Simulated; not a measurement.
# F6NaAgCs2, HSE06: a self-consistent calculation at fixed positions

Program: an electronic-structure code (development build), plane waves with its own PAW datasets. The cell is a crystal's, with a point defect. It was generated, and needn't be a real material.

## Input

Lengths are in Å, energies in eV and positions fractional. Keys for the starting density, mixing and convergence are left out.

```yaml
crystal:
  lattice:
    - [-0.046035, 4.395294, 4.619133]
    - [4.265809, 0.054295, 4.518803]
    - [4.383969, 4.413124, -0.063865]
  atoms:
    - { symbol: F, position: [0.78723, 0.215844, 0.225499] }
    - { symbol: F, position: [0.236465, 0.773266, 0.223164] }
    - { symbol: F, position: [0.240381, 0.784855, 0.746724] }
    - { symbol: F, position: [0.744595, 0.241527, 0.805683] }
    - { symbol: F, position: [0.234457, 0.249163, 0.732074] }
    - { symbol: F, position: [0.780946, 0.776686, 0.208357] }
    - { symbol: Na, position: [0.539042, 0.471179, 0.496734] }
    - { symbol: Ag, position: [0.993918, 0.986829, 0.035474] }
    - { symbol: Cs, position: [0.259889, 0.215647, 0.239728] }
    - { symbol: Cs, position: [0.736433, 0.738196, 0.758418] }
kpoints:
  mp_grid: { grid: [2, 3, 2], shift: [0, 0, 0] }
magnetization:
  spin_polarized: false
scf:
  occupations: { method: fermi_dirac }
hamiltonian:
  pseudopotentials: { kind: paw }
  xc: hse06
total_charge: 1
basis:
  ecutwfc: 420
```

## Result

The hybrid ran on the mesh above. Its free energy and density were then corrected to a 4×4×4 mesh, by adding the change that a PBE run showed between the two meshes.

- Free energy: -25286.4224 eV per cell, -2528.6422 eV per atom (its zero depends on the PAW datasets)
- Valence electrons: 87
- k-points at the start of the run: 8
- Spin: not polarised

Electrons near each atom are the smooth valence density's integral over a sphere (radii in Å: F 0.96, Na 1.40, Ag 1.40, Cs 1.40). The spheres may overlap, only waves up to 11 Å⁻¹ are summed, and the values aren't ionic charges.

| Atom | Electrons |
|---|---|
| F 1 | 6.73 |
| F 2 | 6.69 |
| F 3 | 6.61 |
| F 4 | 6.64 |
| F 5 | 6.62 |
| F 6 | 6.70 |
| Na 7 | 8.22 |
| Ag 8 | 18.49 |
| Cs 9 | 6.69 |
| Cs 10 | 6.68 |

Long-wave Fourier components of the smooth valence density, as its integral over the cell times exp(-iG·r), in electrons:

| h k l | d, Å | Re | Im |
|---|---|---|---|
| 0 0 1 | 5.201 | 13.6 | -3.52 |
| 1 0 0 | 5.169 | 11.6 | 2.15 |
| 1 1 1 | 5.104 | 13.6 | -1.39 |
| 0 1 0 | 5.019 | 14.1 | -0.18 |
| 1 1 0 | 4.598 | 24.9 | 0.32 |
| 1 0 1 | 4.377 | 24.6 | -2.47 |
| 0 1 1 | 4.345 | 24.9 | -3.51 |
| 1 0 -1 | 3.218 | 14.9 | 7.76 |
| 2 1 1 | 3.184 | 15.2 | -2.48 |
| 0 1 -1 | 3.157 | 15.1 | 7.34 |
| 1 1 2 | 3.110 | 15.0 | 0.34 |
| 1 2 1 | 3.102 | 15.0 | 1.52 |
| 1 -1 0 | 3.058 | 14.6 | -4.08 |
| 2 1 0 | 2.776 | 2.14 | 4.37 |

This state isn't known to be the ground state.
